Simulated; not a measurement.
# Sn4Hf4, PBE: a self-consistent calculation at fixed positions

Program: an electronic-structure code (development build), plane waves with its own PAW datasets. The cell matches entry 2310242 of the Crystallography Open Database, at 1.036 times its volume per atom.

## Input

Lengths are in Å, energies in eV and positions fractional. Keys for the starting density, mixing and convergence are left out.

```yaml
crystal:
  lattice:
    - [5.659612, 0.0, 0.0]
    - [0.0, 5.659612, 0.0]
    - [0.0, 0.0, 5.659612]
  atoms:
    - { symbol: Sn, position: [0.845, 0.845, 0.845] }
    - { symbol: Sn, position: [0.655, 0.155, 0.345] }
    - { symbol: Sn, position: [0.345, 0.655, 0.155] }
    - { symbol: Sn, position: [0.155, 0.345, 0.655] }
    - { symbol: Hf, position: [0.155, 0.155, 0.155] }
    - { symbol: Hf, position: [0.345, 0.845, 0.655] }
    - { symbol: Hf, position: [0.655, 0.345, 0.845] }
    - { symbol: Hf, position: [0.845, 0.655, 0.345] }
kpoints:
  mp_grid: { grid: [3, 3, 3], shift: [0.5, 0.5, 0.5] }
magnetization:
  spin_polarized: false
scf:
  occupations: { method: fermi_dirac }
  lower_state_search: "off"
hamiltonian:
  pseudopotentials: { kind: paw }
  xc: pbe
basis:
  ecutwfc: 420
```

## Result

- Free energy: -86984.3222 eV per cell, -10873.0403 eV per atom (its zero depends on the PAW datasets)
- Energy extrapolated to zero smearing: -86984.1918 eV per cell
- Valence electrons: 160
- k-points at the start of the run: 4
- Spin: not polarised

Electrons near each atom are the smooth valence density's integral over a sphere (radii in Å: Sn 1.40, Hf 1.40). The spheres may overlap, only waves up to 11 Å⁻¹ are summed, and the values aren't ionic charges.

| Atom | Electrons |
|---|---|
| Sn 1 | 12.42 |
| Sn 2 | 12.42 |
| Sn 3 | 12.42 |
| Sn 4 | 12.42 |
| Hf 5 | 23.88 |
| Hf 6 | 23.88 |
| Hf 7 | 23.88 |
| Hf 8 | 23.88 |

Long-wave Fourier components of the smooth valence density, as its integral over the cell times exp(-iG·r), in electrons:

| h k l | d, Å | Re | Im |
|---|---|---|---|
| 0 1 1 | 4.002 | 0.00 | -19.1 |
| 0 1 -1 | 4.002 | 0.00 | -19.1 |
| 1 0 1 | 4.002 | 0.00 | -19.1 |
| 1 0 -1 | 4.002 | 0.00 | 19.1 |
| 1 1 0 | 4.002 | 0.00 | -19.1 |
| 1 -1 0 | 4.002 | 0.00 | -19.1 |
| 1 1 1 | 3.268 | 19.1 | 21.5 |
| 1 1 -1 | 3.268 | 19.1 | -21.5 |
| 1 -1 1 | 3.268 | 19.1 | -21.5 |
| 1 -1 -1 | 3.268 | 19.1 | 21.5 |
| 0 0 2 | 2.830 | -35.8 | 0.00 |
| 0 2 0 | 2.830 | -35.8 | 0.00 |
| 2 0 0 | 2.830 | -35.8 | 0.00 |
| 0 1 2 | 2.531 | 0.00 | -17.3 |

This state isn't known to be the ground state.
